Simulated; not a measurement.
# Tl3Ir, PBE: a self-consistent calculation at fixed positions

Program: an electronic-structure code (development build), plane waves with its own PAW datasets. The cell is a known structure type with other elements put in, at an estimated volume. It was generated, and needn't be a real material.

## Input

Lengths are in Å, energies in eV and positions fractional. Keys for the starting density, mixing and convergence are left out.

```yaml
crystal:
  lattice:
    - [4.4500509, 0.0, 0.0]
    - [0.0, 4.4500509, 0.0]
    - [0.0, 0.0, 4.4500509]
  atoms:
    - { symbol: Tl, position: [0.0, 0.5, 0.5] }
    - { symbol: Tl, position: [0.5, 0.0, 0.5] }
    - { symbol: Tl, position: [0.5, 0.5, 0.0] }
    - { symbol: Ir, position: [0.0, 0.0, 0.0], spin: 1, spin_axis: [1.0, 0.0, 0.0] }
kpoints:
  mp_grid: { grid: [4, 4, 4], shift: [0.0, 0.0, 0.0] }
magnetization:
  noncollinear: true
  spin_orbit: false
  spin_spiral: { q: [0.0, 0.0, 0.0] }
scf:
  occupations: { method: fermi_dirac, width: 0.0897 }
hamiltonian:
  pseudopotentials: { kind: paw }
  xc: pbe
basis:
  ecutwfc: 420
```

## Result

- Free energy: -46265.2076 eV per cell, -11566.3019 eV per atom (its zero depends on the PAW datasets)
- Energy extrapolated to zero smearing: -46265.1760 eV per cell
- Valence electrons: 56
- k-points at the start of the run: 10
- Spin: spinor wavefunctions, with every site's spin moment under 0.01 μB

Electrons near each atom are the smooth valence density's integral over a sphere (radii in Å: Tl 1.40, Ir 1.40). The spheres may overlap, only waves up to 11 Å⁻¹ are summed, and the values aren't ionic charges.

| Atom | Electrons |
|---|---|
| Tl 1 | 11.34 |
| Tl 2 | 11.34 |
| Tl 3 | 11.34 |
| Ir 4 | 15.69 |

Long-wave Fourier components of the smooth valence density, as its integral over the cell times exp(-iG·r), in electrons:

| h k l | d, Å | Re | Im |
|---|---|---|---|
| 0 0 1 | 4.450 | 3.79 | 0.00 |
| 0 1 0 | 4.450 | 3.79 | 0.00 |
| 1 0 0 | 4.450 | 3.79 | 0.00 |
| 0 1 1 | 3.147 | 3.17 | 0.00 |
| 0 1 -1 | 3.147 | 3.17 | 0.00 |
| 1 0 1 | 3.147 | 3.17 | 0.00 |
| 1 0 -1 | 3.147 | 3.17 | 0.00 |
| 1 1 0 | 3.147 | 3.17 | 0.00 |
| 1 -1 0 | 3.147 | 3.17 | 0.00 |
| 1 1 1 | 2.569 | 25.5 | 0.00 |
| 1 1 -1 | 2.569 | 25.5 | 0.00 |
| 1 -1 1 | 2.569 | 25.5 | 0.00 |
| 1 -1 -1 | 2.569 | 25.5 | 0.00 |
| 0 0 2 | 2.225 | 20.6 | 0.00 |

This state isn't known to be the ground state.
